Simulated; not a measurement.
# CoBe2, PBEsol: a self-consistent calculation at fixed positions

Program: an electronic-structure code (development build), plane waves with its own PAW datasets. The cell is a known structure type with other elements put in, at an estimated volume. It was generated, and needn't be a real material.

## Input

Lengths are in Å, energies in eV and positions fractional. Keys for the starting density, mixing and convergence are left out.

```yaml
crystal:
  lattice:
    - [1.346284, 2.331829, 0.0]
    - [-1.346284, 2.331829, 0.0]
    - [0.0, 0.0, 4.477856]
  atoms:
    - { symbol: Co, position: [0.0, 0.0, 0.0] }
    - { symbol: Be, position: [0.33333, 0.33334, 0.25] }
    - { symbol: Be, position: [0.66667, 0.66666, 0.75] }
kpoints:
  mp_grid: { grid: [8, 8, 4], shift: [0.0, 0.0, 0.0] }
magnetization:
  spin_polarized: false
scf:
  occupations: { method: gaussian, width: 0.0237 }
  lower_state_search: "off"
hamiltonian:
  pseudopotentials: { kind: paw }
  xc: pbesol
basis:
  ecutwfc: 420
```

## Result

- Free energy: -5271.2235 eV per cell, -1757.0745 eV per atom (its zero depends on the PAW datasets)
- Energy extrapolated to zero smearing: -5271.2233 eV per cell
- Valence electrons: 21
- k-points at the start of the run: 35
- Spin: not polarised

Electrons near each atom are the smooth valence density's integral over a sphere (radii in Å: Co 1.39, Be 1.31). The spheres may overlap, only waves up to 11 Å⁻¹ are summed, and the values aren't ionic charges.

| Atom | Electrons |
|---|---|
| Co 1 | 17.81 |
| Be 2 | 2.97 |
| Be 3 | 2.97 |

Long-wave Fourier components of the smooth valence density, as its integral over the cell times exp(-iG·r), in electrons:

| h k l | d, Å | Re | Im |
|---|---|---|---|
| 0 0 1 | 4.478 | 14.8 | 0.00 |
| 1 1 0 | 2.332 | 10.7 | 0.00 |
| 0 1 0 | 2.332 | 10.7 | 0.00 |
| 1 0 0 | 2.332 | 10.7 | 0.00 |
| 0 0 2 | 2.239 | 10.1 | 0.00 |
| 1 1 1 | 2.068 | 9.87 | 0.00 |
| 1 1 -1 | 2.068 | 9.64 | 0.00 |
| 0 1 1 | 2.068 | 9.64 | 0.00 |
| 0 1 -1 | 2.068 | 9.87 | 0.00 |
| 1 0 1 | 2.068 | 9.64 | 0.00 |
| 1 0 -1 | 2.068 | 9.87 | 0.00 |
| 0 1 2 | 1.615 | 7.58 | 0.00 |
| 0 1 -2 | 1.615 | 7.78 | 0.00 |
| 1 0 2 | 1.615 | 7.58 | 0.00 |

This state isn't known to be the ground state.
